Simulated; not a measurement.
# Cd4In8S16Zn, PBE: a self-consistent calculation at fixed positions

Program: an electronic-structure code (development build), plane waves with its own PAW datasets. The cell is a crystal's, with a point defect. It was generated, and needn't be a real material.

## Input

Lengths are in Å, energies in eV and positions fractional. Keys for the starting density, mixing and convergence are left out.

```yaml
crystal:
  lattice:
    - [-5.456437, -0.086589, 5.442324]
    - [5.448253, 0.036149, 5.43414]
    - [0.122738, 10.725427, -0.05044]
  atoms:
    - { symbol: Cd, position: [0.990501, 0.007504, 0.982742] }
    - { symbol: Cd, position: [0.529777, 0.496798, 0.512494] }
    - { symbol: Cd, position: [0.997953, 0.499742, 0.250254] }
    - { symbol: Cd, position: [0.511061, 0.987929, 0.758561] }
    - { symbol: In, position: [0.986251, 0.284047, 0.613487] }
    - { symbol: In, position: [0.507295, 0.744246, 0.123129] }
    - { symbol: In, position: [0.228285, 0.488799, 0.886042] }
    - { symbol: In, position: [0.748195, 0.999754, 0.37497] }
    - { symbol: In, position: [0.254642, 0.015408, 0.362419] }
    - { symbol: In, position: [0.772474, 0.490759, 0.867637] }
    - { symbol: In, position: [0.014413, 0.756829, 0.619937] }
    - { symbol: In, position: [0.498432, 0.255316, 0.108265] }
    - { symbol: S, position: [0.995551, 0.781345, 0.38859] }
    - { symbol: S, position: [0.498568, 0.252958, 0.889529] }
    - { symbol: S, position: [0.281247, 0.977429, 0.134049] }
    - { symbol: S, position: [0.79086, 0.48623, 0.641959] }
    - { symbol: S, position: [0.261336, 0.495531, 0.110408] }
    - { symbol: S, position: [0.756657, 0.004915, 0.607013] }
    - { symbol: S, position: [0.999994, 0.278079, 0.854386] }
    - { symbol: S, position: [0.498042, 0.772314, 0.363414] }
    - { symbol: S, position: [0.214651, 0.021328, 0.603281] }
    - { symbol: S, position: [0.737673, 0.489435, 0.12013] }
    - { symbol: S, position: [0.976278, 0.72923, 0.867099] }
    - { symbol: S, position: [0.50788, 0.207341, 0.361862] }
    - { symbol: S, position: [0.004166, 0.236063, 0.402794] }
    - { symbol: S, position: [0.514567, 0.717509, 0.893531] }
    - { symbol: S, position: [0.222752, 0.49079, 0.652815] }
    - { symbol: S, position: [0.723293, 0.998706, 0.139834] }
    - { symbol: Zn, position: [0.768443, 0.865875, 0.801793] }
kpoints:
  mp_grid: { grid: [3, 3, 2], shift: [0.0, 0.0, 0.0] }
magnetization:
  spin_polarized: false
scf:
  occupations: { method: fermi_dirac, width: 0.0207 }
  lower_state_search: "off"
hamiltonian:
  pseudopotentials: { kind: paw }
  xc: pbe
basis:
  ecutwfc: 420
```

## Result

- Free energy: -95561.1204 eV per cell, -3295.2110 eV per atom (its zero depends on the PAW datasets)
- Energy extrapolated to zero smearing: -95561.1141 eV per cell
- Valence electrons: 292
- k-points at the start of the run: 10
- Spin: not polarised

Electrons near each atom are the smooth valence density's integral over a sphere (radii in Å: Cd 1.40, In 1.40, S 1.32, Zn 1.40). The spheres may overlap, only waves up to 11 Å⁻¹ are summed, and the values aren't ionic charges.

| Atom | Electrons |
|---|---|
| Cd 1 | 18.72 |
| Cd 2 | 18.63 |
| Cd 3 | 18.74 |
| Cd 4 | 18.92 |
| In 5 | 11.87 |
| In 6 | 11.51 |
| In 7 | 11.61 |
| In 8 | 11.60 |
| In 9 | 11.51 |
| In 10 | 11.63 |
| In 11 | 11.48 |
| In 12 | 11.52 |
| S 13 | 5.38 |
| S 14 | 5.42 |
| S 15 | 5.37 |
| S 16 | 5.66 |
| S 17 | 5.41 |
| S 18 | 5.45 |
| S 19 | 5.54 |
| S 20 | 5.35 |
| S 21 | 5.33 |
| S 22 | 5.39 |
| S 23 | 5.72 |
| S 24 | 5.40 |
| S 25 | 5.48 |
| S 26 | 5.43 |
| S 27 | 5.41 |
| S 28 | 5.38 |
| Zn 29 | 12.05 |

Long-wave Fourier components of the smooth valence density, as its integral over the cell times exp(-iG·r), in electrons:

| h k l | d, Å | Re | Im |
|---|---|---|---|
| 0 0 1 | 10.723 | 5.43 | 13.9 |
| 1 0 0 | 7.705 | 5.11 | 19.0 |
| 0 1 0 | 7.695 | 5.48 | 4.72 |
| 1 0 -1 | 6.325 | 10.1 | -4.97 |
| 0 1 1 | 6.280 | -4.47 | 6.59 |
| 0 1 -1 | 6.224 | 8.10 | -0.70 |
| 1 0 1 | 6.191 | -15.4 | 5.39 |
| 1 -1 0 | 5.451 | 1.70 | 7.20 |
| 1 1 0 | 5.438 | -15.0 | 4.54 |
| 0 0 2 | 5.362 | -4.70 | 9.44 |
| 1 -1 -1 | 4.904 | 10.5 | -1.08 |
| 1 1 -1 | 4.868 | 3.45 | 12.9 |
| 1 1 1 | 4.832 | -11.8 | 1.66 |
| 1 -1 1 | 4.816 | -4.31 | 13.6 |

This state isn't known to be the ground state.
